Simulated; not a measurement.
# Pt8In16, r2SCAN: a self-consistent calculation at fixed positions

Program: an electronic-structure code (development build), plane waves with its own PAW datasets. The cell is a slab in vacuum. It was generated, and needn't be a real material.

## Input

Lengths are in Å, energies in eV and positions fractional. Keys for the starting density, mixing and convergence are left out.

```yaml
crystal:
  lattice:
    - [4.220666, 0.0, 0.0]
    - [2.198009, 3.729338, 0.0]
    - [0.0, 0.0, 44.27339354]
  atoms:
    - { symbol: Pt, position: [0.183109, 0.158371, 0.21333655] }
    - { symbol: Pt, position: [0.585773, 0.448393, 0.29596281] }
    - { symbol: Pt, position: [0.994419, 0.73899, 0.37827795] }
    - { symbol: Pt, position: [0.388767, 0.036713, 0.46127527] }
    - { symbol: Pt, position: [0.763023, 0.320092, 0.540176] }
    - { symbol: Pt, position: [0.174829, 0.633076, 0.62257544] }
    - { symbol: Pt, position: [0.541679, 0.920127, 0.70655564] }
    - { symbol: Pt, position: [0.971925, 0.214844, 0.78880212] }
    - { symbol: In, position: [0.538538, 0.484031, 0.23260115] }
    - { symbol: In, position: [0.945329, 0.77369, 0.31690463] }
    - { symbol: In, position: [0.320941, 0.093874, 0.39862622] }
    - { symbol: In, position: [0.728954, 0.35454, 0.47882789] }
    - { symbol: In, position: [0.124702, 0.6437, 0.56152974] }
    - { symbol: In, position: [0.500892, 0.94945, 0.64521708] }
    - { symbol: In, position: [0.9079, 0.230123, 0.72497989] }
    - { symbol: In, position: [0.293265, 0.559225, 0.8080111] }
    - { symbol: In, position: [0.856096, 0.829218, 0.1919889] }
    - { symbol: In, position: [0.247128, 0.116616, 0.27491844] }
    - { symbol: In, position: [0.655689, 0.401357, 0.35590658] }
    - { symbol: In, position: [0.023304, 0.739013, 0.44026654] }
    - { symbol: In, position: [0.447398, 0.991255, 0.52306833] }
    - { symbol: In, position: [0.812007, 0.280079, 0.60361761] }
    - { symbol: In, position: [0.200982, 0.611121, 0.68640028] }
    - { symbol: In, position: [0.603668, 0.902464, 0.76625695] }
kpoints:
  mp_grid: { grid: [5, 5, 1], shift: [0.5, 0.5, 0.0] }
magnetization:
  spin_polarized: false
scf:
  occupations: { method: cold, width: 0.0226 }
  lower_state_search: "off"
hamiltonian:
  pseudopotentials: { kind: paw }
  xc: r2scan
efield:
  axis: 3
  dipole_correction: true
  amplitude: -0.134
basis:
  ecutwfc: 500
```

## Result

- Free energy: -190090.7646 eV per cell, -7920.4485 eV per atom (its zero depends on the PAW datasets)
- Energy extrapolated to zero smearing: -190090.7644 eV per cell
- Valence electrons: 352
- k-points at the start of the run: 13
- Spin: not polarised

Electrons near each atom are the smooth valence density's integral over a sphere (radii in Å: Pt 1.40, In 1.40). The spheres may overlap, only waves up to 11 Å⁻¹ are summed, and the values aren't ionic charges.

| Atom | Electrons |
|---|---|
| Pt 1 | 17.34 |
| Pt 2 | 17.42 |
| Pt 3 | 17.39 |
| Pt 4 | 17.46 |
| Pt 5 | 17.46 |
| Pt 6 | 17.42 |
| Pt 7 | 17.50 |
| Pt 8 | 17.31 |
| In 9 | 11.75 |
| In 10 | 11.76 |
| In 11 | 11.72 |
| In 12 | 11.81 |
| In 13 | 11.76 |
| In 14 | 11.71 |
| In 15 | 11.80 |
| In 16 | 11.60 |
| In 17 | 11.57 |
| In 18 | 11.71 |
| In 19 | 11.74 |
| In 20 | 11.77 |
| In 21 | 11.80 |
| In 22 | 11.77 |
| In 23 | 11.76 |
| In 24 | 11.74 |

Long-wave Fourier components of the smooth valence density, as its integral over the cell times exp(-iG·r), in electrons:

| h k l | d, Å | Re | Im |
|---|---|---|---|
| 0 0 1 | 44.273 | -151 | 0.88 |
| 0 0 2 | 22.137 | -71.3 | 0.24 |
| 0 0 3 | 14.758 | 4.30 | -0.65 |
| 0 0 4 | 11.068 | 42.7 | -0.22 |
| 0 0 5 | 8.855 | 27.5 | 0.86 |
| 0 0 6 | 7.379 | -4.18 | -1.20 |
| 0 0 7 | 6.325 | -28.9 | -0.63 |
| 0 0 8 | 5.534 | -23.2 | 3.44 |
| 0 0 9 | 4.919 | 8.02 | -0.69 |
| 0 0 10 | 4.427 | 37.5 | -4.19 |
| 0 0 11 | 4.025 | 36.1 | 0.55 |
| 0 1 0 | 3.729 | 7.38 | -5.36 |
| 0 1 1 | 3.716 | -5.27 | 4.29 |
| 0 1 -1 | 3.716 | 3.16 | -10.4 |

This state isn't known to be the ground state.
